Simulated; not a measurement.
# P2Fe2Se6, PBE: a self-consistent calculation at fixed positions

Program: an electronic-structure code (development build), plane waves with its own PAW datasets. The cell is a slab in vacuum. It was generated, and needn't be a real material.

## Input

Lengths are in Å, energies in eV and positions fractional. Keys for the starting density, mixing and convergence are left out.

```yaml
crystal:
  lattice:
    - [6.316112, 0.0, 0.0]
    - [-3.136642, -6.770702, 0.0]
    - [0.0, 0.0, 21.53684549]
  atoms:
    - { symbol: P, position: [0.17858, 0.847149, 0.60532753] }
    - { symbol: Fe, position: [0.572616, 0.637878, 0.54558526], spin: -4.0 }
    - { symbol: Fe, position: [0.030637, 0.554793, 0.45896844], spin: 4.0 }
    - { symbol: Se, position: [0.375587, 0.862935, 0.51065086] }
    - { symbol: Se, position: [0.843064, 0.799314, 0.44937932] }
    - { symbol: Se, position: [0.853987, 0.919155, 0.60165719] }
    - { symbol: P, position: [0.428789, 0.327631, 0.39467247] }
    - { symbol: Se, position: [0.247837, 0.312247, 0.48365077] }
    - { symbol: Se, position: [0.772635, 0.37799, 0.56224465] }
    - { symbol: Se, position: [0.7084, 0.248493, 0.40343334] }
kpoints:
  mp_grid: { grid: [3, 3, 1], shift: [0.5, 0.5, 0.0] }
magnetization:
  spin_polarized: true
scf:
  occupations: { method: gaussian, width: 0.0359 }
hamiltonian:
  pseudopotentials: { kind: paw }
  xc: pbe
efield:
  axis: 3
  dipole_correction: true
  amplitude: -0.107
basis:
  ecutwfc: 420
```

## Result

- Free energy: -43283.3401 eV per cell, -4328.3340 eV per atom (its zero depends on the PAW datasets)
- Energy extrapolated to zero smearing: -43283.3401 eV per cell
- Valence electrons: 138
- k-points at the start of the run: 5
- Spin: collinear
- Total spin moment of the cell: about 0.0 μB

Electrons near each atom are the smooth valence density's integral over a sphere (radii in Å: P 1.39, Fe 1.40, Se 1.40). The spheres may overlap, only waves up to 11 Å⁻¹ are summed, and the values aren't ionic charges. The spin moments are the program's own, from other spheres that don't overlap.

| Atom | Electrons | Spin moment, μB |
|---|---|---|
| P 1 | 4.16 | 0.01 |
| Fe 2 | 15.09 | -3.17 |
| Fe 3 | 15.00 | 3.27 |
| Se 4 | 14.91 | -0.01 |
| Se 5 | 14.78 | 0.00 |
| Se 6 | 14.92 | -0.02 |
| P 7 | 4.61 | -0.02 |
| Se 8 | 14.99 | 0.01 |
| Se 9 | 14.70 | 0.03 |
| Se 10 | 15.09 | -0.01 |

Long-wave Fourier components of the smooth valence density, as its integral over the cell times exp(-iG·r), in electrons:

| h k l | d, Å | Re | Im |
|---|---|---|---|
| 0 0 1 | 21.537 | -125 | 1.41 |
| 0 0 2 | 10.768 | 92.2 | -1.74 |
| 0 0 3 | 7.179 | -51.2 | 0.52 |
| 0 1 0 | 6.771 | -12.2 | 9.72 |
| 0 1 1 | 6.459 | 0.85 | -3.77 |
| 0 1 -1 | 6.459 | 25.7 | -17.0 |
| 0 1 2 | 5.732 | 2.95 | 2.42 |
| 0 1 -2 | 5.732 | -34.2 | 21.6 |
| 1 0 0 | 5.731 | 4.48 | 25.5 |
| 1 -1 0 | 5.717 | 0.85 | -5.74 |
| 1 0 1 | 5.538 | -6.07 | -19.3 |
| 1 0 -1 | 5.538 | -0.57 | -20.7 |
| 1 -1 1 | 5.526 | -4.77 | 13.3 |
| 1 -1 -1 | 5.526 | 3.72 | -4.69 |

This state isn't known to be the ground state.
